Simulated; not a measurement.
# CeP, BLYP: a self-consistent calculation at fixed positions

Program: an electronic-structure code (development build), plane waves with its own PAW datasets. The cell is a known structure type with other elements put in, then strained and with its atoms displaced. It was generated, and needn't be a real material.

## Input

Lengths are in Å, energies in eV and positions fractional. Keys for the starting density, mixing and convergence are left out.

```yaml
crystal:
  lattice:
    - [-0.019414, 2.70634, 2.802511]
    - [2.855682, -0.072193, 2.855289]
    - [2.860207, 2.763643, -0.076717]
  atoms:
    - { symbol: Ce, position: [0.987116, 0.997821, 0.00773] }
    - { symbol: P, position: [0.508719, 0.497955, 0.500941] }
kpoints:
  mp_grid: { grid: [6, 5, 5], shift: [0.5, 0.5, 0.5] }
magnetization:
  spin_polarized: false
scf:
  occupations: { method: fermi_dirac, width: 0.0211 }
  lower_state_search: "off"
hamiltonian:
  pseudopotentials: { kind: paw }
  xc: blyp
basis:
  ecutwfc: 420
```

## Result

- Free energy: -7357.2747 eV per cell, -3678.6374 eV per atom (its zero depends on the PAW datasets)
- Energy extrapolated to zero smearing: -7357.2703 eV per cell
- Valence electrons: 17
- k-points at the start of the run: 75
- Spin: not polarised

Electrons near each atom are the smooth valence density's integral over a sphere (radii in Å: Ce 1.40, P 1.39). The spheres may overlap, only waves up to 11 Å⁻¹ are summed, and the values aren't ionic charges.

| Atom | Electrons |
|---|---|
| Ce 1 | 9.42 |
| P 2 | 4.77 |

Long-wave Fourier components of the smooth valence density, as the integral over the cell of the density times exp(-iG·r), in electrons:

| h k l | d, Å | Re | Im |
|---|---|---|---|
| 0 0 1 | 3.326 | 3.05 | -0.25 |
| 0 1 0 | 3.320 | 3.05 | 0.04 |
| 1 0 0 | 3.236 | 2.95 | 0.54 |
| 1 1 1 | 3.207 | 2.93 | 0.34 |
| 0 1 1 | 2.868 | 5.91 | -0.13 |
| 1 1 0 | 2.865 | 5.88 | 0.32 |
| 1 0 1 | 2.769 | 5.44 | 0.03 |
| 0 1 -1 | 2.038 | 1.99 | 0.11 |
| 1 0 -1 | 2.035 | 1.99 | 0.19 |
| 1 2 1 | 2.018 | 1.91 | 0.08 |
| 1 -1 0 | 1.997 | 1.79 | 0.08 |
| 1 1 2 | 1.986 | 1.74 | -0.02 |
| 2 1 1 | 1.947 | 1.54 | 0.14 |
| 1 1 -1 | 1.748 | 0.67 | 0.09 |

This state isn't known to be the ground state. Spin polarisation was switched off, and a magnetic state may lie much lower.
